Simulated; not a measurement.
# Ba2B2Cu2, PBE: a self-consistent calculation at fixed positions

Program: an electronic-structure code (development build), plane waves with its own PAW datasets. The cell is a known structure type with other elements put in, at an estimated volume. It was generated, and needn't be a real material.

## Input

Lengths are in Å, energies in eV and positions fractional. Keys for the starting density, mixing and convergence are left out.

```yaml
crystal:
  lattice:
    - [2.045547, 3.542988, 0.0]
    - [-2.045547, 3.542988, 0.0]
    - [0.0, 0.0, 9.029875]
  atoms:
    - { symbol: Ba, position: [0.0, 0.0, 0.0] }
    - { symbol: Ba, position: [0.0, 0.0, 0.5] }
    - { symbol: B, position: [0.3333, 0.3334, 0.25] }
    - { symbol: B, position: [0.6666, 0.6667, 0.75] }
    - { symbol: Cu, position: [0.3333, 0.3334, 0.75] }
    - { symbol: Cu, position: [0.6666, 0.6667, 0.25] }
kpoints:
  mp_grid: { grid: [5, 5, 2], shift: [0.0, 0.0, 0.5] }
magnetization:
  spin_polarized: false
scf:
  occupations: { method: fermi_dirac }
  lower_state_search: "off"
hamiltonian:
  pseudopotentials: { kind: paw }
  xc: pbe
basis:
  ecutwfc: 420
```

## Result

- Free energy: -25458.5159 eV per cell, -4243.0860 eV per atom (its zero depends on the PAW datasets)
- Energy extrapolated to zero smearing: -25458.4293 eV per cell
- Valence electrons: 64
- k-points at the start of the run: 9
- Spin: not polarised

Electrons near each atom are the smooth valence density's integral over a sphere (radii in Å: Ba 1.40, B 1.15, Cu 1.40). The spheres may overlap, only waves up to 11 Å⁻¹ are summed, and the values aren't ionic charges.

| Atom | Electrons |
|---|---|
| Ba 1 | 7.44 |
| Ba 2 | 7.44 |
| B 3 | 2.34 |
| B 4 | 2.34 |
| Cu 5 | 18.43 |
| Cu 6 | 18.43 |

Long-wave Fourier components of the smooth valence density, as its integral over the cell times exp(-iG·r), in electrons:

| h k l | d, Å | Re | Im |
|---|---|---|---|
| 0 0 2 | 4.515 | -26.1 | 0.00 |
| 0 1 0 | 3.543 | -8.25 | 0.01 |
| 1 0 0 | 3.543 | -8.25 | -0.01 |
| 1 1 0 | 3.543 | -8.24 | 0.00 |
| 0 1 1 | 3.298 | 23.5 | -0.01 |
| 0 1 -1 | 3.298 | -23.5 | 0.01 |
| 1 0 1 | 3.298 | 23.5 | 0.01 |
| 1 0 -1 | 3.298 | -23.5 | -0.01 |
| 1 1 1 | 3.298 | -23.5 | 0.00 |
| 1 1 -1 | 3.298 | 23.5 | 0.00 |
| 1 0 2 | 2.787 | 21.1 | 0.00 |
| 1 0 -2 | 2.787 | 21.1 | 0.00 |
| 0 1 2 | 2.787 | 21.1 | 0.00 |
| 0 1 -2 | 2.787 | 21.1 | 0.00 |

This state isn't known to be the ground state.
